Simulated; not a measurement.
# Sn2, LDA with spin-orbit coupling: a self-consistent calculation at fixed positions

Program: an electronic-structure code (development build), plane waves with its own PAW datasets. The cell matches entry 7222459 of the Crystallography Open Database, at 1.048 times its volume per atom.

## Input

Lengths are in Å, energies in eV and positions fractional. Keys for the starting density, mixing and convergence are left out.

```yaml
crystal:
  lattice:
    - [0.0, 3.28453066, 3.28453066]
    - [3.28477447, 0.0, 3.28453066]
    - [3.28477447, 3.28453066, 0.0]
  atoms:
    - { symbol: Sn, position: [0.0, 0.0, 0.0] }
    - { symbol: Sn, position: [0.25, 0.25, 0.25] }
kpoints:
  mp_grid: { grid: [5, 5, 5], shift: [0.0, 0.0, 0.0] }
magnetization:
  noncollinear: true
  spin_orbit: true
scf:
  occupations: { method: fermi_dirac, width: 0.0352 }
hamiltonian:
  pseudopotentials: { kind: paw_fr }
  xc: lda
basis:
  ecutwfc: 420
```

## Result

- Free energy: -11763.0668 eV per cell, -5881.5334 eV per atom (its zero depends on the PAW datasets)
- Energy extrapolated to zero smearing: -11763.0648 eV per cell
- Valence electrons: 28
- k-points at the start of the run: 18
- Spin: spinor wavefunctions, with every site's spin moment under 0.01 μB

Electrons near each atom are the smooth valence density's integral over a sphere (radii in Å: Sn 1.40). The spheres may overlap, only waves up to 11 Å⁻¹ are summed, and the values aren't ionic charges.

| Atom | Electrons |
|---|---|
| Sn 1 | 12.31 |
| Sn 2 | 12.31 |

Long-wave Fourier components of the smooth valence density, as its integral over the cell times exp(-iG·r), in electrons:

| h k l | d, Å | Re | Im |
|---|---|---|---|
| 0 0 1 | 3.793 | 9.72 | -9.72 |
| 0 1 0 | 3.793 | 9.72 | -9.72 |
| 1 0 0 | 3.793 | 9.72 | -9.72 |
| 1 1 1 | 3.793 | 9.72 | 9.72 |
| 1 0 -1 | 2.323 | 12.5 | 0.00 |
| 1 1 2 | 2.323 | 12.5 | 0.00 |
| 1 2 1 | 2.323 | 12.5 | 0.00 |
| 1 -1 0 | 2.323 | 12.5 | 0.00 |
| 0 1 -1 | 2.322 | 12.5 | 0.00 |
| 2 1 1 | 2.322 | 12.5 | 0.00 |
| 0 1 2 | 1.981 | 5.08 | 5.08 |
| 0 2 1 | 1.981 | 5.08 | 5.08 |
| 1 -1 -1 | 1.981 | 5.08 | 5.08 |
| 1 2 2 | 1.981 | 5.08 | -5.08 |

This state isn't known to be the ground state.
